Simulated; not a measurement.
# CsLu, a composed functional: a self-consistent calculation at fixed positions

Program: an electronic-structure code (development build), plane waves with its own PAW datasets. The cell is a known structure type with other elements put in, at an estimated volume. It was generated, and needn't be a real material.

## Input

Lengths are in Å, energies in eV and positions fractional. Keys for the starting density, mixing and convergence are left out.

```yaml
crystal:
  lattice:
    - [0.0, 3.356496, 3.356496]
    - [3.356496, 0.0, 3.356496]
    - [3.356496, 3.356496, 0.0]
  atoms:
    - { symbol: Cs, position: [0.0, 0.0, 0.0] }
    - { symbol: Lu, position: [0.5, 0.5, 0.5] }
kpoints:
  mp_grid: { grid: [5, 5, 5], shift: [0.0, 0.0, 0.0] }
magnetization:
  spin_polarized: false
scf:
  occupations: { method: tetrahedron }
  lower_state_search: "off"
hamiltonian:
  pseudopotentials: { kind: paw }
  xc: { exchange: b88, correlation: vwn5 }
basis:
  ecutwfc: 420
```

## Result

- Free energy: -20605.1570 eV per cell, -10302.5785 eV per atom (its zero depends on the PAW datasets)
- Valence electrons: 34
- k-points at the start of the run: 10
- Spin: not polarised

Electrons near each atom are the smooth valence density's integral over a sphere (radii in Å: Cs 1.40, Lu 1.40). The spheres may overlap, only waves up to 11 Å⁻¹ are summed, and the values aren't ionic charges.

| Atom | Electrons |
|---|---|
| Cs 1 | 6.82 |
| Lu 2 | 22.84 |

Long-wave Fourier components of the smooth valence density, as its integral over the cell times exp(-iG·r), in electrons:

| h k l | d, Å | Re | Im |
|---|---|---|---|
| 0 0 1 | 3.876 | -14.9 | 0.00 |
| 0 1 0 | 3.876 | -14.9 | 0.00 |
| 1 0 0 | 3.876 | -14.9 | 0.00 |
| 1 1 1 | 3.876 | -14.9 | 0.00 |
| 0 1 1 | 3.357 | 21.7 | 0.00 |
| 1 0 1 | 3.357 | 21.7 | 0.00 |
| 1 1 0 | 3.357 | 21.7 | 0.00 |
| 0 1 -1 | 2.373 | 16.3 | 0.00 |
| 1 0 -1 | 2.373 | 16.3 | 0.00 |
| 1 1 2 | 2.373 | 16.3 | 0.00 |
| 1 2 1 | 2.373 | 16.3 | 0.00 |
| 1 -1 0 | 2.373 | 16.3 | 0.00 |
| 2 1 1 | 2.373 | 16.3 | 0.00 |
| 0 1 2 | 2.024 | -12.0 | 0.00 |

This state isn't known to be the ground state.
